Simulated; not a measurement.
# Lu4In4Rh4, PBE: a self-consistent calculation at fixed positions

Program: an electronic-structure code (development build), plane waves with its own PAW datasets. The cell is a slab in vacuum. It was generated, and needn't be a real material.

## Input

Lengths are in Å, energies in eV and positions fractional. Keys for the starting density, mixing and convergence are left out.

```yaml
crystal:
  lattice:
    - [4.07627, 0.0, 0.0]
    - [0.020305, -6.811903, 0.0]
    - [0.0, 0.0, 17.465624]
  atoms:
    - { symbol: Lu, position: [0.290164, 0.991582, 0.39872] }
    - { symbol: Lu, position: [0.755967, 0.465967, 0.162351] }
    - { symbol: Lu, position: [0.329191, 0.560541, 0.336388] }
    - { symbol: Lu, position: [0.759368, 0.959648, 0.078416] }
    - { symbol: In, position: [0.321012, 0.152244, 0.218429] }
    - { symbol: In, position: [0.762456, 0.367281, 0.438483] }
    - { symbol: In, position: [0.193903, 0.622107, 0.014381] }
    - { symbol: In, position: [0.796933, 0.848891, 0.26113] }
    - { symbol: Rh, position: [0.28398, 0.760722, 0.179694] }
    - { symbol: Rh, position: [0.759202, 0.735037, 0.423283] }
    - { symbol: Rh, position: [0.313639, 0.234509, 0.068777] }
    - { symbol: Rh, position: [0.780392, 0.278706, 0.30641] }
kpoints:
  mp_grid: { grid: [5, 3, 1], shift: [0.5, 0.0, 0.0] }
magnetization:
  spin_polarized: false
scf:
  occupations: { method: fermi_dirac }
  lower_state_search: "off"
hamiltonian:
  pseudopotentials: { kind: paw }
  xc: pbe
basis:
  ecutwfc: 420
```

## Result

- Free energy: -106934.4035 eV per cell, -8911.2003 eV per atom (its zero depends on the PAW datasets)
- Energy extrapolated to zero smearing: -106934.2779 eV per cell
- Valence electrons: 220
- k-points at the start of the run: 8
- Spin: not polarised

Electrons near each atom are the smooth valence density's integral over a sphere (radii in Å: Lu 1.40, In 1.40, Rh 1.40). The spheres may overlap, only waves up to 11 Å⁻¹ are summed, and the values aren't ionic charges.

| Atom | Electrons |
|---|---|
| Lu 1 | 22.89 |
| Lu 2 | 22.94 |
| Lu 3 | 23.09 |
| Lu 4 | 22.89 |
| In 5 | 11.73 |
| In 6 | 11.74 |
| In 7 | 11.38 |
| In 8 | 11.77 |
| Rh 9 | 16.44 |
| Rh 10 | 16.39 |
| Rh 11 | 16.23 |
| Rh 12 | 16.53 |

Long-wave Fourier components of the smooth valence density, as its integral over the cell times exp(-iG·r), in electrons:

| h k l | d, Å | Re | Im |
|---|---|---|---|
| 0 0 1 | 17.466 | 6.28 | -145 |
| 0 0 2 | 8.733 | -7.21 | 4.98 |
| 0 1 0 | 6.812 | -3.15 | 10.2 |
| 0 1 1 | 6.346 | 8.74 | 0.02 |
| 0 1 -1 | 6.346 | -0.31 | -10.8 |
| 0 0 3 | 5.822 | 12.5 | -57.4 |
| 0 1 2 | 5.371 | 5.92 | -2.30 |
| 0 1 -2 | 5.371 | 21.8 | 8.84 |
| 0 1 3 | 4.426 | 4.72 | -21.0 |
| 0 1 -3 | 4.426 | -2.96 | 17.2 |
| 0 0 4 | 4.366 | -30.6 | 1.93 |
| 1 0 0 | 4.076 | -14.7 | 5.16 |
| 1 0 1 | 3.970 | 9.26 | 12.5 |
| 1 0 -1 | 3.970 | -0.26 | -12.5 |

This state isn't known to be the ground state.
